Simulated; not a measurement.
# Li4F12Co3, PBE: a self-consistent calculation at fixed positions

Program: an electronic-structure code (development build), plane waves with its own PAW datasets. The cell is a crystal's, with a point defect. It was generated, and needn't be a real material.

## Input

Lengths are in Å, energies in eV and positions fractional. Keys for the starting density, mixing and convergence are left out.

```yaml
crystal:
  lattice:
    - [7.100471, -0.012034, 0.14747]
    - [-0.012034, 7.233075, -0.044161]
    - [0.073735, -0.022081, 3.47278]
  atoms:
    - { symbol: Li, position: [9.4e-05, 0.014305, 0.018581] }
    - { symbol: Li, position: [0.991798, 0.507257, 0.017566] }
    - { symbol: Li, position: [0.488284, 0.991928, 0.010061] }
    - { symbol: Li, position: [0.495302, 0.499299, 0.999563] }
    - { symbol: F, position: [0.000825, 0.25165, 0.517229] }
    - { symbol: F, position: [0.009737, 0.752591, 0.500664] }
    - { symbol: F, position: [0.484133, 0.244513, 0.508521] }
    - { symbol: F, position: [0.507437, 0.771243, 0.489541] }
    - { symbol: F, position: [0.242481, 0.007264, 0.49523] }
    - { symbol: F, position: [0.246969, 0.498338, 0.473904] }
    - { symbol: F, position: [0.757936, 0.992668, 0.501181] }
    - { symbol: F, position: [0.757094, 0.485615, 0.485505] }
    - { symbol: F, position: [0.246779, 0.260918, 0.012741] }
    - { symbol: F, position: [0.253365, 0.746906, 0.004508] }
    - { symbol: F, position: [0.748792, 0.2496, 0.020678] }
    - { symbol: F, position: [0.749026, 0.744119, 0.018768] }
    - { symbol: Co, position: [0.258382, 0.261348, 0.508557] }
    - { symbol: Co, position: [0.245327, 0.762551, 0.551618] }
    - { symbol: Co, position: [0.760011, 0.754735, 0.489093] }
kpoints:
  mp_grid: { grid: [3, 3, 5], shift: [0.0, 0.0, 0.5] }
magnetization:
  spin_polarized: false
scf:
  occupations: { method: fermi_dirac }
  lower_state_search: "off"
hamiltonian:
  pseudopotentials: { kind: paw }
  xc: pbe
basis:
  ecutwfc: 420
```

## Result

- Free energy: -25894.5105 eV per cell, -1362.8690 eV per atom (its zero depends on the PAW datasets)
- Energy extrapolated to zero smearing: -25894.3790 eV per cell
- Valence electrons: 147
- k-points at the start of the run: 23
- Spin: not polarised

Electrons near each atom are the smooth valence density's integral over a sphere (radii in Å: Li 1.40, F 0.96, Co 1.39). The spheres may overlap, only waves up to 11 Å⁻¹ are summed, and the values aren't ionic charges.

| Atom | Electrons |
|---|---|
| Li 1 | 2.44 |
| Li 2 | 2.45 |
| Li 3 | 2.43 |
| Li 4 | 2.39 |
| F 5 | 6.71 |
| F 6 | 6.91 |
| F 7 | 6.85 |
| F 8 | 6.82 |
| F 9 | 6.83 |
| F 10 | 6.84 |
| F 11 | 6.75 |
| F 12 | 6.66 |
| F 13 | 6.89 |
| F 14 | 6.98 |
| F 15 | 6.57 |
| F 16 | 6.92 |
| Co 17 | 20.14 |
| Co 18 | 19.68 |
| Co 19 | 19.47 |

Long-wave Fourier components of the smooth valence density, as its integral over the cell times exp(-iG·r), in electrons:

| h k l | d, Å | Re | Im |
|---|---|---|---|
| 0 1 0 | 7.233 | 0.91 | 14.7 |
| 1 0 0 | 7.096 | 1.68 | -16.3 |
| 1 -1 0 | 5.073 | 14.5 | -1.14 |
| 1 1 0 | 5.058 | -15.9 | 2.07 |
| 0 2 0 | 3.616 | -56.0 | 7.29 |
| 2 0 0 | 3.548 | -56.0 | 2.92 |
| 0 0 1 | 3.470 | -54.9 | 0.37 |
| 1 -2 0 | 3.226 | -1.88 | 14.6 |
| 1 2 0 | 3.218 | 2.34 | 11.7 |
| 2 -1 0 | 3.189 | -0.99 | 11.9 |
| 2 1 0 | 3.182 | 3.41 | -12.8 |
| 1 0 1 | 3.170 | 4.35 | 13.1 |
| 0 1 -1 | 3.144 | -0.51 | -13.0 |
| 0 1 1 | 3.114 | -3.86 | -10.1 |

This state isn't known to be the ground state.
